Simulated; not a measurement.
# Pr2B6Re2, PBE +U: a self-consistent calculation at fixed positions

Program: an electronic-structure code (development build), plane waves with its own PAW datasets. The cell is a known structure type with other elements put in, at an estimated volume. It was generated, and needn't be a real material.

## Input

Lengths are in Å, energies in eV and positions fractional. Keys for the starting density, mixing and convergence are left out.

```yaml
crystal:
  lattice:
    - [5.22631056, 0.0, 0.0]
    - [-2.61315478, 4.52612088, 0.0]
    - [0.0, 0.0, 5.23864886]
  atoms:
    - { symbol: Pr, position: [0.3333, 0.6667, 0.25], spin: 2.0 }
    - { symbol: Pr, position: [0.6666, 0.3333, 0.75], spin: -2.0 }
    - { symbol: B, position: [0.774, 0.548, 0.25] }
    - { symbol: B, position: [0.226, 0.774, 0.75] }
    - { symbol: B, position: [0.452, 0.226, 0.25] }
    - { symbol: B, position: [0.226, 0.452, 0.75] }
    - { symbol: B, position: [0.774, 0.226, 0.25] }
    - { symbol: B, position: [0.548, 0.774, 0.75] }
    - { symbol: Re, position: [0.0, 0.0, 0.0], spin: 2.0 }
    - { symbol: Re, position: [0.0, 0.0, 0.5], spin: -2.0 }
kpoints:
  mp_grid: { grid: [4, 4, 4], shift: [0.0, 0.0, 0.5] }
magnetization:
  spin_polarized: true
scf:
  occupations: { method: fermi_dirac }
hamiltonian:
  pseudopotentials: { kind: paw }
  xc: pbe
  hubbard:
    projectors: all-electron-ortho-atomic
    sites: [{ species: Re, l: d, u_eff: 3.83 }]
basis:
  ecutwfc: 420
```

## Result

- Free energy: -36535.5974 eV per cell, -3653.5597 eV per atom (its zero depends on the PAW datasets)
- Energy extrapolated to zero smearing: -36535.4366 eV per cell
- Valence electrons: 74
- k-points at the start of the run: 32
- Spin: collinear
- Total spin moment of the cell: about 0.0 μB

Electrons near each atom are the smooth valence density's integral over a sphere (radii in Å: Pr 1.40, B 1.15, Re 1.40). The spheres may overlap, only waves up to 11 Å⁻¹ are summed, and the values aren't ionic charges. The spin moments are the program's own, from other spheres that don't overlap.

| Atom | Electrons | Spin moment, μB |
|---|---|---|
| Pr 1 | 10.58 | 1.31 |
| Pr 2 | 10.58 | -1.31 |
| B 3 | 3.19 | -0.01 |
| B 4 | 3.19 | 0.01 |
| B 5 | 3.19 | -0.01 |
| B 6 | 3.19 | 0.01 |
| B 7 | 3.19 | -0.01 |
| B 8 | 3.19 | 0.01 |
| Re 9 | 13.74 | 0.00 |
| Re 10 | 13.74 | 0.00 |

Long-wave Fourier components of the smooth valence density, as its integral over the cell times exp(-iG·r), in electrons:

| h k l | d, Å | Re | Im |
|---|---|---|---|
| 0 1 0 | 4.526 | 11.1 | 0.00 |
| 1 0 0 | 4.526 | 11.1 | 0.00 |
| 1 -1 0 | 4.526 | 11.1 | 0.00 |
| 0 1 1 | 3.425 | 5.86 | 0.00 |
| 0 1 -1 | 3.425 | -5.86 | 0.00 |
| 1 0 1 | 3.425 | -5.86 | 0.00 |
| 1 0 -1 | 3.425 | 5.86 | 0.00 |
| 1 -1 1 | 3.425 | 5.86 | 0.00 |
| 1 -1 -1 | 3.425 | -5.86 | 0.00 |
| 0 0 2 | 2.619 | -1.64 | 0.00 |
| 1 1 0 | 2.613 | 22.9 | 0.00 |
| 1 -2 0 | 2.613 | 22.9 | 0.00 |
| 2 -1 0 | 2.613 | 22.9 | 0.01 |
| 0 1 2 | 2.267 | 15.6 | 0.00 |

This state isn't known to be the ground state. An open f shell has many self-consistent states, and a run often ends in a higher one.
